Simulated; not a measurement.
# Mn2La2Ge2Zr4H4, PBE: a self-consistent calculation at fixed positions

Program: an electronic-structure code (development build), plane waves with its own PAW datasets. The cell is a stack of two films. It was generated, and needn't be a real material.

## Input

Lengths are in Å, energies in eV and positions fractional. Keys for the starting density, mixing and convergence are left out.

```yaml
crystal:
  lattice:
    - [4.456776, -0.16621, -0.11447]
    - [-0.16621, 4.608297, -0.101174]
    - [-0.325503, -0.287693, 13.363658]
  atoms:
    - { symbol: Mn, position: [0.537713, 0.810972, 0.271785] }
    - { symbol: Mn, position: [0.02244, 0.358994, 0.273102] }
    - { symbol: La, position: [0.062655, 0.833136, 0.101816] }
    - { symbol: La, position: [0.550108, 0.328735, 0.45433] }
    - { symbol: Ge, position: [0.079565, 0.784341, 0.397183] }
    - { symbol: Ge, position: [0.595279, 0.357127, 0.14631] }
    - { symbol: Zr, position: [0.425276, 0.857241, 0.831685] }
    - { symbol: Zr, position: [0.406323, 0.397133, 0.640797] }
    - { symbol: Zr, position: [0.910135, 0.338518, 0.845662] }
    - { symbol: Zr, position: [0.889427, 0.895378, 0.655131] }
    - { symbol: H, position: [0.110272, 0.664176, 0.728439] }
    - { symbol: H, position: [0.623097, 0.14166, 0.952222] }
    - { symbol: H, position: [0.118225, 0.672741, 0.919259] }
    - { symbol: H, position: [0.659908, 0.143804, 0.73886] }
kpoints:
  mp_grid: { grid: [4, 4, 2], shift: [0.0, 0.5, 0.0] }
magnetization:
  spin_polarized: false
scf:
  occupations: { method: fermi_dirac }
  lower_state_search: "off"
hamiltonian:
  pseudopotentials: { kind: paw }
  xc: pbe
basis:
  ecutwfc: 420
```

## Result

- Free energy: -45684.9411 eV per cell, -3263.2101 eV per atom (its zero depends on the PAW datasets)
- Energy extrapolated to zero smearing: -45684.6369 eV per cell
- Valence electrons: 132
- k-points at the start of the run: 16
- Spin: not polarised

Electrons near each atom are the smooth valence density's integral over a sphere (radii in Å: Mn 1.40, La 1.40, Ge 1.40, Zr 1.40, H 0.66). The spheres may overlap, only waves up to 11 Å⁻¹ are summed, and the values aren't ionic charges.

| Atom | Electrons |
|---|---|
| Mn 1 | 14.15 |
| Mn 2 | 14.24 |
| La 3 | 8.17 |
| La 4 | 8.39 |
| Ge 5 | 12.83 |
| Ge 6 | 12.87 |
| Zr 7 | 10.02 |
| Zr 8 | 10.15 |
| Zr 9 | 10.01 |
| Zr 10 | 10.09 |
| H 11 | 0.74 |
| H 12 | 0.63 |
| H 13 | 0.71 |
| H 14 | 0.76 |

Long-wave Fourier components of the smooth valence density, as its integral over the cell times exp(-iG·r), in electrons:

| h k l | d, Å | Re | Im |
|---|---|---|---|
| 0 0 1 | 13.340 | -8.41 | -16.7 |
| 0 0 2 | 6.670 | -32.0 | 3.75 |
| 0 1 0 | 4.595 | -7.02 | 3.72 |
| 0 0 3 | 4.447 | -2.87 | 3.69 |
| 1 0 0 | 4.443 | -0.25 | 3.30 |
| 0 1 -1 | 4.408 | -2.33 | -12.7 |
| 0 1 1 | 4.284 | 3.29 | 2.46 |
| 1 0 -1 | 4.284 | -3.07 | 5.95 |
| 1 0 1 | 4.151 | -1.66 | 4.03 |
| 0 1 -2 | 3.869 | 12.8 | -5.68 |
| 1 0 -2 | 3.791 | -5.66 | -15.3 |
| 0 1 2 | 3.705 | -8.98 | 3.39 |
| 1 0 2 | 3.612 | 9.06 | 7.52 |
| 0 0 4 | 3.335 | -18.4 | -0.63 |

This state isn't known to be the ground state.
